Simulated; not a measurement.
# Os4Hf4, r2SCAN: a self-consistent calculation at fixed positions

Program: an electronic-structure code (development build), plane waves with its own PAW datasets. The cell is strained, with displaced atoms. It was generated, and needn't be a real material.

## Input

Lengths are in Å, energies in eV and positions fractional. Keys for the starting density, mixing and convergence are left out.

```yaml
crystal:
  lattice:
    - [6.521073, -0.034222, 0.137384]
    - [-0.034222, 6.541821, 0.00199]
    - [0.068692, 0.000995, 3.270369]
  atoms:
    - { symbol: Os, position: [0.235734, 0.253589, 0.469189] }
    - { symbol: Os, position: [0.260225, 0.747812, 0.504727] }
    - { symbol: Os, position: [0.749727, 0.25521, 0.510392] }
    - { symbol: Os, position: [0.735508, 0.759023, 0.504424] }
    - { symbol: Hf, position: [0.012488, 0.995373, 0.997405] }
    - { symbol: Hf, position: [0.012338, 0.50208, 0.009926] }
    - { symbol: Hf, position: [0.511606, 0.997308, 0.975495] }
    - { symbol: Hf, position: [0.507607, 0.498818, 0.985499] }
kpoints:
  mp_grid: { grid: [3, 3, 6], shift: [0.5, 0.0, 0.5] }
magnetization:
  spin_polarized: false
scf:
  occupations: { method: fermi_dirac }
  lower_state_search: "off"
hamiltonian:
  pseudopotentials: { kind: paw }
  xc: r2scan
basis:
  ecutwfc: 500
```

## Result

- Free energy: -108528.4060 eV per cell, -13566.0507 eV per atom (its zero depends on the PAW datasets)
- Energy extrapolated to zero smearing: -108528.3827 eV per cell
- Valence electrons: 168
- k-points at the start of the run: 27
- Spin: not polarised

Electrons near each atom are the smooth valence density's integral over a sphere (radii in Å: Os 1.40, Hf 1.40). The spheres may overlap, only waves up to 11 Å⁻¹ are summed, and the values aren't ionic charges.

| Atom | Electrons |
|---|---|
| Os 1 | 14.95 |
| Os 2 | 14.97 |
| Os 3 | 14.92 |
| Os 4 | 14.97 |
| Hf 5 | 24.13 |
| Hf 6 | 24.15 |
| Hf 7 | 24.21 |
| Hf 8 | 24.18 |

Long-wave Fourier components of the smooth valence density, as its integral over the cell times exp(-iG·r), in electrons:

| h k l | d, Å | Re | Im |
|---|---|---|---|
| 0 1 0 | 6.542 | -0.19 | 1.19 |
| 1 0 0 | 6.516 | -1.02 | -0.79 |
| 1 -1 0 | 4.641 | -0.20 | 3.64 |
| 1 1 0 | 4.593 | 0.09 | -1.07 |
| 0 2 0 | 3.271 | 33.8 | 3.47 |
| 0 0 1 | 3.268 | 33.7 | 2.98 |
| 2 0 0 | 3.258 | 33.5 | -12.5 |
| 1 0 1 | 2.972 | -1.87 | -6.01 |
| 1 -2 0 | 2.936 | 1.99 | -0.22 |
| 2 -1 0 | 2.929 | 1.02 | -1.91 |
| 0 1 1 | 2.925 | -1.70 | 3.14 |
| 0 1 -1 | 2.922 | 1.69 | -1.75 |
| 1 2 0 | 2.911 | -0.94 | -0.88 |
| 2 1 0 | 2.904 | -1.01 | -0.01 |

This state isn't known to be the ground state.
